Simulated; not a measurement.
# Na2SO4F, a composed functional: a self-consistent calculation at fixed positions

Program: an electronic-structure code (development build), plane waves with its own PAW datasets. The cell is a crystal's, with a point defect. It was generated, and needn't be a real material.

## Input

Lengths are in Å, energies in eV and positions fractional. Keys for the starting density, mixing and convergence are left out.

```yaml
crystal:
  lattice:
    - [4.908106, 0.009785, 0.101183]
    - [-0.14439, 4.751115, -0.009202]
    - [-0.053408, -0.160418, 4.905123]
  atoms:
    - { symbol: Na, position: [0.491312, 0.497941, 0.013243] }
    - { symbol: Na, position: [0.501238, 0.996267, 0.496138] }
    - { symbol: S, position: [0.501421, 0.491479, 0.511674] }
    - { symbol: O, position: [0.31362, 0.314748, 0.313704] }
    - { symbol: O, position: [0.666977, 0.669388, 0.331058] }
    - { symbol: O, position: [0.333783, 0.67265, 0.660166] }
    - { symbol: O, position: [0.685166, 0.320984, 0.674123] }
    - { symbol: F, position: [0.993953, 0.002267, 0.004285] }
kpoints:
  mp_grid: { grid: [4, 4, 4], shift: [0.5, 0.5, 0.5] }
magnetization:
  spin_polarized: false
scf:
  occupations: { method: fermi_dirac }
  lower_state_search: "off"
hamiltonian:
  pseudopotentials: { kind: paw }
  xc:
    exchange: { pbe: { weight: 1.0, kappa: 1.045, mu: 0.1451 } }
    correlation: pbesol
basis:
  ecutwfc: 420
```

## Result

- Free energy: -6899.7144 eV per cell, -862.4643 eV per atom (its zero depends on the PAW datasets)
- Energy extrapolated to zero smearing: -6899.5708 eV per cell
- Valence electrons: 55
- k-points at the start of the run: 32
- Spin: not polarised

Electrons near each atom are the smooth valence density's integral over a sphere (radii in Å: Na 1.40, S 1.32, O 0.95, F 0.96). The spheres may overlap, only waves up to 11 Å⁻¹ are summed, and the values aren't ionic charges.

| Atom | Electrons |
|---|---|
| Na 1 | 9.32 |
| Na 2 | 9.62 |
| S 3 | 10.54 |
| O 4 | 5.84 |
| O 5 | 5.99 |
| O 6 | 6.10 |
| O 7 | 5.94 |
| F 8 | 6.44 |

Long-wave Fourier components of the smooth valence density, as its integral over the cell times exp(-iG·r), in electrons:

| h k l | d, Å | Re | Im |
|---|---|---|---|
| 1 0 0 | 4.907 | -22.7 | -0.07 |
| 0 0 1 | 4.905 | -7.79 | -1.08 |
| 0 1 0 | 4.749 | -7.14 | -0.54 |
| 1 0 1 | 3.484 | 12.0 | 0.12 |
| 0 1 -1 | 3.471 | -1.22 | -0.92 |
| 1 -1 0 | 3.461 | 12.6 | 1.20 |
| 1 0 -1 | 3.454 | 13.6 | -0.83 |
| 1 1 0 | 3.365 | 12.3 | -0.41 |
| 0 1 1 | 3.355 | -1.59 | -0.70 |
| 1 -1 1 | 2.870 | 14.9 | -12.8 |
| 1 1 -1 | 2.799 | 14.2 | -10.4 |
| 1 -1 -1 | 2.788 | 15.0 | 12.4 |
| 1 1 1 | 2.752 | 14.0 | 12.9 |
| 2 0 0 | 2.454 | 9.51 | 0.89 |

This state isn't known to be the ground state.
